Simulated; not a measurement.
# DyAs, PBEsol +U with spin-orbit coupling: a self-consistent calculation at fixed positions

Program: an electronic-structure code (development build), plane waves with its own PAW datasets. The cell is a known structure type with other elements put in, at an estimated volume. It was generated, and needn't be a real material.

## Input

Lengths are in Å, energies in eV and positions fractional. Keys for the starting density, mixing and convergence are left out.

```yaml
crystal:
  lattice:
    - [0.0, 2.90836636, 2.90836636]
    - [2.90836636, 0.0, 2.90836636]
    - [2.90836636, 2.90836636, 0.0]
  atoms:
    - { symbol: Dy, position: [0.0, 0.0, 0.0] }
    - { symbol: As, position: [0.5, 0.5, 0.5] }
kpoints:
  mp_grid: { grid: [5, 5, 5], shift: [0.0, 0.0, 0.0] }
magnetization:
  noncollinear: true
  spin_orbit: true
scf:
  occupations: { method: fermi_dirac }
hamiltonian:
  pseudopotentials: { kind: paw_fr }
  xc: pbesol
  hubbard:
    projectors: all-electron-ortho-atomic
    sites: [{ species: Dy, l: f, u_eff: 6.57 }]
basis:
  ecutwfc: 420
```

## Result

- Free energy: -15319.7699 eV per cell, -7659.8849 eV per atom (its zero depends on the PAW datasets)
- Energy extrapolated to zero smearing: -15319.7342 eV per cell
- Valence electrons: 35
- k-points at the start of the run: 63 (the crystal's symmetry wasn't imposed)
- Spin: spinor wavefunctions, with every site's spin moment under 0.01 μB

Electrons near each atom are the smooth valence density's integral over a sphere (radii in Å: Dy 1.40, As 1.40). The spheres may overlap, only waves up to 11 Å⁻¹ are summed, and the values aren't ionic charges.

| Atom | Electrons |
|---|---|
| Dy 1 | 17.93 |
| As 2 | 14.10 |

Eigenvalues of the Hubbard occupation matrices (spin and orbital together):

- Dy 1 4f: 0.00 0.00 0.00 0.00 0.89 0.89 0.99 0.99 0.99 0.99 0.99 0.99 1.00 1.00

Long-wave Fourier components of the smooth valence density, as its integral over the cell times exp(-iG·r), in electrons:

| h k l | d, Å | Re | Im |
|---|---|---|---|
| 0 0 1 | 3.358 | 2.85 | 0.00 |
| 0 1 0 | 3.358 | 2.85 | 0.00 |
| 1 0 0 | 3.358 | 2.85 | 0.00 |
| 1 1 1 | 3.358 | 2.85 | 0.00 |
| 0 1 1 | 2.908 | 22.3 | 0.00 |
| 1 0 1 | 2.908 | 22.3 | 0.00 |
| 1 1 0 | 2.908 | 22.3 | 0.00 |
| 0 1 -1 | 2.057 | 16.3 | 0.00 |
| 1 0 -1 | 2.057 | 16.3 | 0.00 |
| 1 1 2 | 2.057 | 16.3 | 0.00 |
| 1 2 1 | 2.057 | 16.3 | 0.00 |
| 1 -1 0 | 2.057 | 16.3 | 0.00 |
| 2 1 1 | 2.057 | 16.3 | 0.00 |
| 0 1 2 | 1.754 | 1.14 | 0.00 |

A later search on this cell and these settings reached a state 1968 meV per atom lower, so the state above isn't the ground state. An open f shell has many self-consistent states, and a run often ends in a higher one.
